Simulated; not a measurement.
# CrCo, PBE: a self-consistent calculation at fixed positions

Program: an electronic-structure code (development build), plane waves with its own PAW datasets. The cell is a known structure type with other elements put in, at an estimated volume. It was generated, and needn't be a real material.

## Input

Lengths are in Å, energies in eV and positions fractional. Keys for the starting density, mixing and convergence are left out.

```yaml
crystal:
  lattice:
    - [2.53618394, 0.0, 0.0]
    - [0.0, 2.53618394, 0.0]
    - [0.0, 0.0, 3.58670572]
  atoms:
    - { symbol: Cr, position: [0.0, 0.0, 0.0], spin: 2.25, spin_axis: [0.0, 0.0, 1.0] }
    - { symbol: Co, position: [0.5, 0.5, 0.5], spin: 2.25, spin_axis: [1.0, 0.0, 0.0] }
kpoints:
  mp_grid: { grid: [7, 7, 5], shift: [0.0, 0.0, 0.5] }
magnetization:
  noncollinear: true
  spin_orbit: false
scf:
  occupations: { method: cold, width: 0.0617 }
hamiltonian:
  pseudopotentials: { kind: paw }
  xc: pbe
basis:
  ecutwfc: 420
```

## Result

The moments were held by a constraint that the input above leaves out: spin_locking {"lock_directions": true}.

- Free energy: -8503.7810 eV per cell, -4251.8905 eV per atom (its zero depends on the PAW datasets)
- Energy extrapolated to zero smearing: -8503.7808 eV per cell
- Valence electrons: 31
- k-points at the start of the run: 30
- Spin: spinor wavefunctions, with every site's spin moment under 0.01 μB

Electrons near each atom are the smooth valence density's integral over a sphere (radii in Å: Cr 1.40, Co 1.39). The spheres may overlap, only waves up to 11 Å⁻¹ are summed, and the values aren't ionic charges.

| Atom | Electrons |
|---|---|
| Cr 1 | 13.79 |
| Co 2 | 17.06 |

Long-wave Fourier components of the smooth valence density, as the integral over the cell of the density times exp(-iG·r), in electrons:

| h k l | d, Å | Re | Im |
|---|---|---|---|
| 0 0 1 | 3.587 | -3.24 | 0.00 |
| 0 1 0 | 2.536 | -3.18 | 0.00 |
| 1 0 0 | 2.536 | -3.18 | 0.00 |
| 0 1 1 | 2.071 | 16.6 | 0.00 |
| 0 1 -1 | 2.071 | 16.6 | 0.00 |
| 1 0 1 | 2.071 | 16.6 | 0.00 |
| 1 0 -1 | 2.071 | 16.6 | 0.00 |
| 1 1 0 | 1.793 | 14.3 | 0.00 |
| 1 -1 0 | 1.793 | 14.3 | 0.00 |
| 0 0 2 | 1.793 | 14.4 | 0.00 |
| 1 1 1 | 1.604 | -2.72 | 0.00 |
| 1 1 -1 | 1.604 | -2.72 | 0.00 |
| 1 -1 1 | 1.604 | -2.72 | 0.00 |
| 1 -1 -1 | 1.604 | -2.72 | 0.00 |
